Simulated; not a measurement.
# K4Br4, PBE: a self-consistent calculation at fixed positions

Program: an electronic-structure code (development build), plane waves with its own PAW datasets. The cell is strained, with displaced atoms. It was generated, and needn't be a real material.

## Input

Lengths are in Å, energies in eV and positions fractional. Keys for the starting density, mixing and convergence are left out.

```yaml
crystal:
  lattice:
    - [7.968607, 0.014428, -0.125319]
    - [0.008379, 4.71233, 0.082061]
    - [-0.129204, 0.145693, 8.372]
  atoms:
    - { symbol: K, position: [0.098793, 0.735506, 0.978465] }
    - { symbol: K, position: [0.600333, 0.236101, 0.972371] }
    - { symbol: K, position: [0.904101, 0.290319, 0.470416] }
    - { symbol: K, position: [0.437344, 0.732056, 0.485444] }
    - { symbol: Br, position: [0.253842, 0.267147, 0.744347] }
    - { symbol: Br, position: [0.74967, 0.720707, 0.719403] }
    - { symbol: Br, position: [0.735402, 0.779574, 0.23791] }
    - { symbol: Br, position: [0.234795, 0.236811, 0.210299] }
kpoints:
  mp_grid: { grid: [3, 4, 2], shift: [0.5, 0.0, 0.5] }
magnetization:
  spin_polarized: false
scf:
  occupations: { method: fermi_dirac, width: 0.0152 }
  lower_state_search: "off"
hamiltonian:
  pseudopotentials: { kind: paw }
  xc: pbe
basis:
  ecutwfc: 420
```

## Result

- Free energy: -17297.5334 eV per cell, -2162.1917 eV per atom (its zero depends on the PAW datasets)
- Energy extrapolated to zero smearing: -17297.5334 eV per cell
- Valence electrons: 64
- k-points at the start of the run: 12
- Spin: not polarised

Electrons near each atom are the smooth valence density's integral over a sphere (radii in Å: K 1.40, Br 1.40). The spheres may overlap, only waves up to 11 Å⁻¹ are summed, and the values aren't ionic charges.

| Atom | Electrons |
|---|---|
| K 1 | 7.82 |
| K 2 | 7.81 |
| K 3 | 7.81 |
| K 4 | 7.81 |
| Br 5 | 6.09 |
| Br 6 | 6.10 |
| Br 7 | 6.10 |
| Br 8 | 6.08 |

Long-wave Fourier components of the smooth valence density, as its integral over the cell times exp(-iG·r), in electrons:

| h k l | d, Å | Re | Im |
|---|---|---|---|
| 0 0 1 | 8.365 | 0.61 | 0.34 |
| 1 0 0 | 7.966 | -0.88 | 1.47 |
| 1 0 -1 | 5.861 | 0.38 | -2.27 |
| 1 0 1 | 5.681 | 1.57 | -3.98 |
| 0 1 0 | 4.710 | -2.61 | 0.05 |
| 0 0 2 | 4.183 | 6.75 | 2.36 |
| 0 1 1 | 4.167 | 2.47 | -3.87 |
| 1 1 0 | 4.062 | -6.12 | -1.22 |
| 1 -1 0 | 4.047 | 2.94 | 1.52 |
| 0 1 -1 | 4.044 | 2.67 | 0.46 |
| 2 0 0 | 3.983 | -6.90 | -3.05 |
| 1 0 -2 | 3.752 | 0.63 | 0.37 |
| 1 -1 -1 | 3.710 | -5.45 | -18.1 |
| 1 1 1 | 3.675 | -2.42 | 21.0 |

This state isn't known to be the ground state.
